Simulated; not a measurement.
# F3LaV, PBEsol +U with spin-orbit coupling: a self-consistent calculation at fixed positions

Program: an electronic-structure code (development build), plane waves with its own PAW datasets. The cell is a known structure type with other elements put in, then strained and with its atoms displaced. It was generated, and needn't be a real material.

## Input

Lengths are in Å, energies in eV and positions fractional. Keys for the starting density, mixing and convergence are left out.

```yaml
crystal:
  lattice:
    - [3.87053, 0.003424, -0.035671]
    - [0.003424, 4.060154, 0.08464]
    - [-0.035671, 0.08464, 3.832188]
  atoms:
    - { symbol: F, position: [0.498343, 0.499211, 0.010761] }
    - { symbol: F, position: [0.011837, 0.510953, 0.49426] }
    - { symbol: F, position: [0.506198, 0.000149, 0.494628] }
    - { symbol: La, position: [0.999191, 0.997205, 0.987401] }
    - { symbol: V, position: [0.508221, 0.495034, 0.48833] }
kpoints:
  mp_grid: { grid: [5, 5, 5], shift: [0.0, 0.0, 0.0] }
magnetization:
  noncollinear: true
  spin_orbit: true
scf:
  occupations: { method: cold, width: 0.0509 }
hamiltonian:
  pseudopotentials: { kind: paw_fr }
  xc: pbesol
  hubbard:
    projectors: all-electron-ortho-atomic
    sites: [{ species: V, l: d, u_eff: 5.12 }]
basis:
  ecutwfc: 420
```

## Result

- Free energy: -11450.4642 eV per cell, -2290.0928 eV per atom (its zero depends on the PAW datasets)
- Energy extrapolated to zero smearing: -11450.4641 eV per cell
- Valence electrons: 45
- k-points at the start of the run: 63
- Spin: spinor wavefunctions, with every site's spin moment under 0.01 μB

Electrons near each atom are the smooth valence density's integral over a sphere (radii in Å: F 0.96, La 1.40, V 1.40). The spheres may overlap, only waves up to 11 Å⁻¹ are summed, and the values aren't ionic charges.

| Atom | Electrons |
|---|---|
| F 1 | 6.82 |
| F 2 | 6.81 |
| F 3 | 6.76 |
| La 4 | 8.31 |
| V 5 | 13.47 |

Eigenvalues of the Hubbard occupation matrices (spin and orbital together):

- V 5 3d: 0.05 0.05 0.09 0.09 0.11 0.11 0.85 0.85 0.89 0.89

Long-wave Fourier components of the smooth valence density, as its integral over the cell times exp(-iG·r), in electrons:

| h k l | d, Å | Re | Im |
|---|---|---|---|
| 0 1 0 | 4.057 | -10.0 | 0.16 |
| 1 0 0 | 3.870 | -10.1 | 0.28 |
| 0 0 1 | 3.829 | -10.1 | -1.08 |
| 0 1 1 | 2.846 | 6.64 | 1.21 |
| 1 1 0 | 2.804 | 6.56 | 0.95 |
| 1 -1 0 | 2.797 | 6.43 | -0.46 |
| 1 0 -1 | 2.748 | 6.21 | -1.46 |
| 0 1 -1 | 2.727 | 6.11 | -1.27 |
| 1 0 1 | 2.697 | 6.00 | 0.91 |
| 1 -1 -1 | 2.306 | 9.06 | 0.70 |
| 1 1 1 | 2.280 | 8.86 | -0.89 |
| 1 1 -1 | 2.245 | 8.68 | -0.24 |
| 1 -1 1 | 2.214 | 8.60 | 0.03 |
| 0 2 0 | 2.029 | 19.5 | -0.10 |

A later search on this cell and these settings reached a lower state, so the state above isn't the ground state.
